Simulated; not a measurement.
# Te2Au2Ca2Li5O5Sb, PBE: a self-consistent calculation at fixed positions

Program: an electronic-structure code (development build), plane waves with its own PAW datasets. The cell is a stack of two films. It was generated, and needn't be a real material.

## Input

Lengths are in Å, energies in eV and positions fractional. Keys for the starting density, mixing and convergence are left out.

```yaml
crystal:
  lattice:
    - [4.339385, 0.060626, 0.009043]
    - [-2.107194, 4.390905, 0.075367]
    - [0.030895, 0.264753, 14.930845]
  atoms:
    - { symbol: Te, position: [0.782354, 0.269598, 0.339514] }
    - { symbol: Te, position: [0.130058, 0.92477, 0.06941] }
    - { symbol: Au, position: [0.777932, 0.234336, 0.068634] }
    - { symbol: Au, position: [0.084562, 0.903777, 0.343809] }
    - { symbol: Ca, position: [0.45367, 0.58615, 0.492599] }
    - { symbol: Ca, position: [0.469433, 0.575942, 0.210991] }
    - { symbol: Li, position: [0.054138, 0.595009, 0.827552] }
    - { symbol: Li, position: [0.512081, 0.494604, 0.946645] }
    - { symbol: O, position: [0.93402, 0.387178, 0.955764] }
    - { symbol: O, position: [0.621355, 0.698335, 0.821067] }
    - { symbol: Sb, position: [0.812637, 0.060617, 0.892711] }
    - { symbol: O, position: [0.886549, 0.245549, 0.762036] }
    - { symbol: O, position: [0.499336, 0.457468, 0.625385] }
    - { symbol: Li, position: [0.690663, 0.854665, 0.691894] }
    - { symbol: Li, position: [0.935093, 0.366138, 0.632188] }
    - { symbol: Li, position: [0.442686, 0.340037, 0.756794] }
    - { symbol: O, position: [0.284984, 0.034568, 0.882341] }
kpoints:
  mp_grid: { grid: [5, 4, 2], shift: [0.0, 0.5, 0.0] }
magnetization:
  spin_polarized: false
scf:
  occupations: { method: fermi_dirac }
  lower_state_search: "off"
hamiltonian:
  pseudopotentials: { kind: paw }
  xc: pbe
basis:
  ecutwfc: 420
```

## Result

- Free energy: -54241.4612 eV per cell, -3190.6742 eV per atom (its zero depends on the PAW datasets)
- Energy extrapolated to zero smearing: -54241.3694 eV per cell
- Valence electrons: 150
- k-points at the start of the run: 20
- Spin: not polarised

Electrons near each atom are the smooth valence density's integral over a sphere (radii in Å: Te 1.40, Au 1.40, Ca 1.40, Li 1.40, O 0.95, Sb 1.40). The spheres may overlap, only waves up to 11 Å⁻¹ are summed, and the values aren't ionic charges.

| Atom | Electrons |
|---|---|
| Te 1 | 14.21 |
| Te 2 | 14.25 |
| Au 3 | 18.46 |
| Au 4 | 17.91 |
| Ca 5 | 8.55 |
| Ca 6 | 8.39 |
| Li 7 | 3.59 |
| Li 8 | 3.11 |
| O 9 | 6.03 |
| O 10 | 5.74 |
| Sb 11 | 14.02 |
| O 12 | 5.70 |
| O 13 | 5.60 |
| Li 14 | 3.07 |
| Li 15 | 2.90 |
| Li 16 | 3.45 |
| O 17 | 5.66 |

Long-wave Fourier components of the smooth valence density, as its integral over the cell times exp(-iG·r), in electrons:

| h k l | d, Å | Re | Im |
|---|---|---|---|
| 0 0 1 | 14.924 | 26.6 | -11.3 |
| 0 0 2 | 7.462 | 3.25 | 22.7 |
| 0 0 3 | 4.974 | 18.1 | -11.6 |
| 0 1 0 | 4.418 | 9.86 | -17.0 |
| 0 1 1 | 4.278 | 21.0 | -20.6 |
| 0 1 -1 | 4.196 | 15.0 | -5.66 |
| 1 0 0 | 3.938 | 13.2 | 21.7 |
| 0 1 2 | 3.862 | 1.11 | 11.9 |
| 1 -1 0 | 3.852 | -3.33 | 2.41 |
| 1 0 1 | 3.825 | 6.65 | 0.76 |
| 1 0 -1 | 3.790 | 19.3 | 20.7 |
| 0 1 -2 | 3.743 | 4.94 | -21.2 |
| 1 -1 -1 | 3.741 | 3.25 | -4.51 |
| 0 0 4 | 3.731 | -24.1 | -30.5 |

This state isn't known to be the ground state.
